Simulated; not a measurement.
# Be2O2Cd, HSE06: a self-consistent calculation at fixed positions

Program: an electronic-structure code (development build), plane waves with its own PAW datasets. The cell is a crystal's, with a point defect. It was generated, and needn't be a real material.

## Input

Lengths are in Å, energies in eV and positions fractional. Keys for the starting density, mixing and convergence are left out.

```yaml
crystal:
  lattice:
    - [3.384411, 0.002044, 0.014085]
    - [-1.690435, 2.937853, 0.007745]
    - [0.022851, 0.027703, 5.461668]
  atoms:
    - { symbol: Be, position: [0.272761, 0.602357, 0.036493] }
    - { symbol: Be, position: [0.701961, 0.294, 0.497804] }
    - { symbol: O, position: [0.28973, 0.618031, 0.379894] }
    - { symbol: O, position: [0.621978, 0.342205, 0.831872] }
    - { symbol: Cd, position: [0.935858, 0.067974, 0.791227] }
kpoints:
  mp_grid: { grid: [4, 4, 2], shift: [0, 0, 0] }
magnetization:
  spin_polarized: false
scf:
  occupations: { method: fermi_dirac }
hamiltonian:
  pseudopotentials: { kind: paw }
  xc: hse06
basis:
  ecutwfc: 420
```

## Result

The hybrid ran on the mesh above. Its free energy and density were then corrected to a 6×6×4 mesh, by adding the change that a PBE run showed between the two meshes.

- Free energy: -9570.7570 eV per cell, -1914.1514 eV per atom (its zero depends on the PAW datasets)
- Valence electrons: 36
- k-points at the start of the run: 20
- Spin: not polarised

Electrons near each atom are the smooth valence density's integral over a sphere (radii in Å: Be 1.31, O 0.95, Cd 1.40). The spheres may overlap, only waves up to 11 Å⁻¹ are summed, and the values aren't ionic charges.

| Atom | Electrons |
|---|---|
| Be 1 | 2.09 |
| Be 2 | 2.20 |
| O 3 | 5.59 |
| O 4 | 5.96 |
| Cd 5 | 20.02 |

Long-wave Fourier components of the smooth valence density, as its integral over the cell times exp(-iG·r), in electrons:

| h k l | d, Å | Re | Im |
|---|---|---|---|
| 0 0 1 | 5.461 | 3.18 | 17.5 |
| 0 1 0 | 2.939 | 5.98 | -6.31 |
| 1 0 0 | 2.934 | 7.80 | 3.89 |
| 1 -1 0 | 2.931 | 5.47 | 9.59 |
| 0 0 2 | 2.731 | -12.2 | 13.8 |
| 0 1 1 | 2.599 | 13.5 | 6.19 |
| 1 0 1 | 2.598 | -7.58 | 13.8 |
| 1 -1 1 | 2.585 | 0.54 | 6.56 |
| 1 -1 -1 | 2.580 | 5.90 | -10.3 |
| 0 1 -1 | 2.577 | -5.84 | -15.1 |
| 1 0 -1 | 2.572 | 11.8 | -3.88 |
| 1 0 2 | 2.011 | -6.97 | -2.80 |
| 0 1 2 | 2.010 | -4.66 | 5.28 |
| 1 -1 2 | 2.000 | -8.73 | -2.91 |

This state isn't known to be the ground state.
